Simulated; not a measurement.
# Te6Nb3, LDA: a self-consistent calculation at fixed positions

Program: an electronic-structure code (development build), plane waves with its own PAW datasets. The cell is a slab in vacuum. It was generated, and needn't be a real material.

## Input

Lengths are in Å, energies in eV and positions fractional. Keys for the starting density, mixing and convergence are left out.

```yaml
crystal:
  lattice:
    - [3.614433, 0.0, 0.0]
    - [0.080264, -9.301434, 0.0]
    - [0.0, 0.0, 22.11845404]
  atoms:
    - { symbol: Te, position: [0.888733, 0.243912, 0.48327658] }
    - { symbol: Te, position: [0.414414, 0.545663, 0.43084965] }
    - { symbol: Te, position: [0.459799, 0.465206, 0.61249571] }
    - { symbol: Te, position: [0.38496, 0.076481, 0.61570551] }
    - { symbol: Te, position: [0.413321, 0.970933, 0.39306994] }
    - { symbol: Te, position: [0.016815, 0.846799, 0.52074635] }
    - { symbol: Nb, position: [0.408257, 0.224964, 0.38429449] }
    - { symbol: Nb, position: [0.014847, 0.562244, 0.52283562] }
    - { symbol: Nb, position: [0.448324, 0.793076, 0.61047723] }
kpoints:
  mp_grid: { grid: [5, 2, 1], shift: [0.0, 0.0, 0.0] }
magnetization:
  spin_polarized: false
scf:
  occupations: { method: fermi_dirac, width: 0.0174 }
  lower_state_search: "off"
hamiltonian:
  pseudopotentials: { kind: paw }
  xc: lda
efield:
  axis: 3
  dipole_correction: true
basis:
  ecutwfc: 420
```

## Result

- Free energy: -54287.2641 eV per cell, -6031.9182 eV per atom (its zero depends on the PAW datasets)
- Energy extrapolated to zero smearing: -54287.2570 eV per cell
- Valence electrons: 135
- k-points at the start of the run: 6
- Spin: not polarised

Electrons near each atom are the smooth valence density's integral over a sphere (radii in Å: Te 1.40, Nb 1.40). The spheres may overlap, only waves up to 11 Å⁻¹ are summed, and the values aren't ionic charges.

| Atom | Electrons |
|---|---|
| Te 1 | 14.07 |
| Te 2 | 14.23 |
| Te 3 | 14.13 |
| Te 4 | 14.05 |
| Te 5 | 14.25 |
| Te 6 | 14.28 |
| Nb 7 | 11.38 |
| Nb 8 | 11.42 |
| Nb 9 | 11.28 |

Long-wave Fourier components of the smooth valence density, as its integral over the cell times exp(-iG·r), in electrons:

| h k l | d, Å | Re | Im |
|---|---|---|---|
| 0 0 1 | 22.119 | -114 | 6.21 |
| 0 0 2 | 11.059 | 62.7 | -7.80 |
| 0 1 0 | 9.301 | 2.21 | -1.59 |
| 0 1 1 | 8.574 | -7.88 | -3.71 |
| 0 1 -1 | 8.574 | 9.30 | 3.35 |
| 0 0 3 | 7.373 | -7.19 | 3.54 |
| 0 1 2 | 7.118 | 6.46 | 8.37 |
| 0 1 -2 | 7.118 | -21.1 | -0.13 |
| 0 1 3 | 5.778 | -1.47 | -8.30 |
| 0 1 -3 | 5.778 | 27.2 | -6.03 |
| 0 0 4 | 5.530 | -27.4 | 3.65 |
| 0 1 4 | 4.753 | -1.60 | 2.45 |
| 0 1 -4 | 4.753 | -24.7 | 11.2 |
| 0 2 0 | 4.651 | 13.6 | -1.58 |

This state isn't known to be the ground state.
